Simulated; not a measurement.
# SiC, a composed functional: a self-consistent calculation at fixed positions

Program: an electronic-structure code (development build), plane waves with its own PAW datasets. The cell is a known structure type with other elements put in, at an estimated volume. It was generated, and needn't be a real material.

## Input

Lengths are in Å, energies in eV and positions fractional. Keys for the starting density, mixing and convergence are left out.

```yaml
crystal:
  lattice:
    - [1.459912, 2.52864, 0.0]
    - [-1.459912, 2.52864, 0.0]
    - [0.0, 0.0, 2.843801]
  atoms:
    - { symbol: Si, position: [0.0, 0.0, 0.0] }
    - { symbol: C, position: [0.6667, 0.6666, 0.5] }
kpoints:
  mp_grid: { grid: [7, 7, 6], shift: [0.0, 0.0, 0.5] }
magnetization:
  spin_polarized: false
scf:
  occupations: { method: cold, width: 0.1981 }
  lower_state_search: "off"
hamiltonian:
  pseudopotentials: { kind: paw }
  xc: { exchange: b88, correlation: lda }
basis:
  ecutwfc: 420
```

## Result

- Free energy: -906.5450 eV per cell, -453.2725 eV per atom (its zero depends on the PAW datasets)
- Energy extrapolated to zero smearing: -906.5444 eV per cell
- Valence electrons: 8
- k-points at the start of the run: 48
- Spin: not polarised

Electrons near each atom are the smooth valence density's integral over a sphere (radii in Å: Si 1.40, C 1.06). The spheres may overlap, only waves up to 11 Å⁻¹ are summed, and the values aren't ionic charges.

| Atom | Electrons |
|---|---|
| Si 1 | 3.59 |
| C 2 | 3.78 |

Long-wave Fourier components of the smooth valence density, as its integral over the cell times exp(-iG·r), in electrons:

| h k l | d, Å | Re | Im |
|---|---|---|---|
| 0 0 1 | 2.844 | -1.45 | 0.00 |
| 0 1 0 | 2.529 | -0.43 | 1.72 |
| 1 0 0 | 2.529 | -0.43 | 1.72 |
| 1 1 0 | 2.529 | -0.43 | -1.72 |
| 0 1 1 | 1.890 | 0.48 | -0.86 |
| 0 1 -1 | 1.890 | 0.48 | -0.86 |
| 1 0 1 | 1.890 | 0.48 | -0.86 |
| 1 0 -1 | 1.890 | 0.48 | -0.86 |
| 1 1 1 | 1.890 | 0.48 | 0.86 |
| 1 1 -1 | 1.890 | 0.48 | 0.86 |
| 1 -1 0 | 1.460 | 0.20 | 0.00 |
| 1 2 0 | 1.460 | 0.20 | 0.00 |
| 2 1 0 | 1.460 | 0.20 | 0.00 |
| 0 0 2 | 1.422 | 0.03 | 0.00 |

This state isn't known to be the ground state.
